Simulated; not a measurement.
# In2Pd4La4, a composed functional: a self-consistent calculation at fixed positions

Program: an electronic-structure code (development build), plane waves with its own PAW datasets. The cell is a known structure type with other elements put in, at an estimated volume. It was generated, and needn't be a real material.

## Input

Lengths are in Å, energies in eV and positions fractional. Keys for the starting density, mixing and convergence are left out.

```yaml
crystal:
  lattice:
    - [7.8491, 0.0, 0.0]
    - [0.0, 7.8491, 0.0]
    - [0.0, 0.0, 4.022061]
  atoms:
    - { symbol: In, position: [0.0, 0.0, 0.0] }
    - { symbol: In, position: [0.5, 0.5, 0.0] }
    - { symbol: Pd, position: [0.38273, 0.88273, 0.0] }
    - { symbol: Pd, position: [0.11727, 0.38273, 0.0] }
    - { symbol: Pd, position: [0.61727, 0.11727, 0.0] }
    - { symbol: Pd, position: [0.88273, 0.61727, 0.0] }
    - { symbol: La, position: [0.17838, 0.67838, 0.5] }
    - { symbol: La, position: [0.32162, 0.17838, 0.5] }
    - { symbol: La, position: [0.82162, 0.32162, 0.5] }
    - { symbol: La, position: [0.67838, 0.82162, 0.5] }
kpoints:
  mp_grid: { grid: [1, 1, 3], shift: [0, 0, 0] }
magnetization:
  spin_polarized: false
scf:
  occupations: { method: cold, width: 0.1405 }
hamiltonian:
  pseudopotentials: { kind: paw }
  xc: { exchange: pbesol, correlation: pbesol, exx: { coeff: 0.104 } }
basis:
  ecutwfc: 420
```

## Result

The hybrid ran on the mesh above. Its free energy and density were then corrected to a 3×3×5 mesh, by adding the change that a PBEsol run showed between the two meshes.

- Free energy: -63431.7248 eV per cell, -6343.1725 eV per atom (its zero depends on the PAW datasets)
- Valence electrons: 142
- k-points at the start of the run: 2
- Spin: not polarised

Electrons near each atom are the smooth valence density's integral over a sphere (radii in Å: In 1.40, Pd 1.40, La 1.40). The spheres may overlap, only waves up to 11 Å⁻¹ are summed, and the values aren't ionic charges.

| Atom | Electrons |
|---|---|
| In 1 | 11.45 |
| In 2 | 11.45 |
| Pd 3 | 17.38 |
| Pd 4 | 17.38 |
| Pd 5 | 17.38 |
| Pd 6 | 17.38 |
| La 7 | 8.20 |
| La 8 | 8.20 |
| La 9 | 8.20 |
| La 10 | 8.20 |

Long-wave Fourier components of the smooth valence density, as its integral over the cell times exp(-iG·r), in electrons:

| h k l | d, Å | Re | Im |
|---|---|---|---|
| 1 1 0 | 5.550 | -18.7 | 0.00 |
| 1 -1 0 | 5.550 | -18.7 | 0.00 |
| 0 0 1 | 4.022 | 51.1 | 0.00 |
| 0 2 0 | 3.925 | 9.51 | 0.00 |
| 2 0 0 | 3.925 | 9.51 | 0.00 |
| 1 2 0 | 3.510 | 20.6 | 0.00 |
| 1 -2 0 | 3.510 | -20.6 | 0.00 |
| 2 1 0 | 3.510 | -20.6 | 0.00 |
| 2 -1 0 | 3.510 | 20.6 | 0.00 |
| 1 1 1 | 3.257 | -7.68 | 0.00 |
| 1 1 -1 | 3.257 | -7.68 | 0.00 |
| 1 -1 1 | 3.257 | -7.68 | 0.00 |
| 1 -1 -1 | 3.257 | -7.68 | 0.00 |
| 0 2 1 | 2.809 | 27.1 | 0.00 |

This state isn't known to be the ground state.
